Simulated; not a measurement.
# N2Zn2Li2, a composed functional: a self-consistent calculation at fixed positions

Program: an electronic-structure code (development build), plane waves with its own PAW datasets. The cell is strained, with displaced atoms. It was generated, and needn't be a real material.

## Input

Lengths are in Å, energies in eV and positions fractional. Keys for the starting density, mixing and convergence are left out.

```yaml
crystal:
  lattice:
    - [-2.390018, 0.00726, 2.40464]
    - [2.415903, -0.0132, 2.430524]
    - [-0.02046, 4.829749, -0.00594]
  atoms:
    - { symbol: "N", position: [0.01779, 0.976242, 0.011409] }
    - { symbol: "N", position: [0.481753, 0.506619, 0.513777] }
    - { symbol: Zn, position: [0.999482, 0.493996, 0.761715] }
    - { symbol: Zn, position: [0.518395, 0.969174, 0.25261] }
    - { symbol: Li, position: [0.006022, 0.501384, 0.250232] }
    - { symbol: Li, position: [0.486063, 0.021692, 0.758567] }
kpoints:
  mp_grid: { grid: [4, 4, 2], shift: [0, 0, 0] }
magnetization:
  spin_polarized: false
scf:
  occupations: { method: fermi_dirac, width: 0.0468 }
hamiltonian:
  pseudopotentials: { kind: paw }
  xc: { preset: r2scan0, exx: 0.174 }
basis:
  ecutwfc: 500
```

## Result

The hybrid ran on the mesh above. Its free energy and density were then corrected to a 5×5×4 mesh, by adding the change that an r2SCAN run showed between the two meshes.

- Free energy: -7830.8807 eV per cell, -1305.1468 eV per atom (its zero depends on the PAW datasets)
- Valence electrons: 40
- k-points at the start of the run: 20
- Spin: not polarised

Electrons near each atom are the smooth valence density's integral over a sphere (radii in Å: N 1.02, Zn 1.40, Li 1.40). The spheres may overlap, only waves up to 11 Å⁻¹ are summed, and the values aren't ionic charges.

| Atom | Electrons |
|---|---|
| N 1 | 4.95 |
| N 2 | 4.93 |
| Zn 3 | 11.79 |
| Zn 4 | 11.77 |
| Li 5 | 3.85 |
| Li 6 | 3.85 |

Long-wave Fourier components of the smooth valence density, as the integral over the cell of the density times exp(-iG·r), in electrons:

| h k l | d, Å | Re | Im |
|---|---|---|---|
| 0 0 1 | 4.830 | 0.70 | 0.04 |
| 0 1 0 | 3.427 | -0.22 | 1.88 |
| 1 0 0 | 3.390 | 0.07 | -0.07 |
| 0 1 -1 | 2.805 | 3.82 | 13.3 |
| 0 1 1 | 2.785 | 8.10 | -12.6 |
| 1 0 1 | 2.780 | 8.19 | 12.0 |
| 1 0 -1 | 2.769 | 6.16 | -12.0 |
| 1 1 0 | 2.417 | -12.6 | -0.42 |
| 0 0 2 | 2.415 | -12.6 | 0.64 |
| 1 -1 0 | 2.403 | -12.4 | 1.90 |
| 1 1 -1 | 2.164 | -0.22 | -0.14 |
| 1 1 1 | 2.160 | -0.71 | -0.06 |
| 1 -1 1 | 2.159 | 1.65 | -1.24 |
| 1 -1 -1 | 2.144 | -2.69 | -0.77 |

This state isn't known to be the ground state.
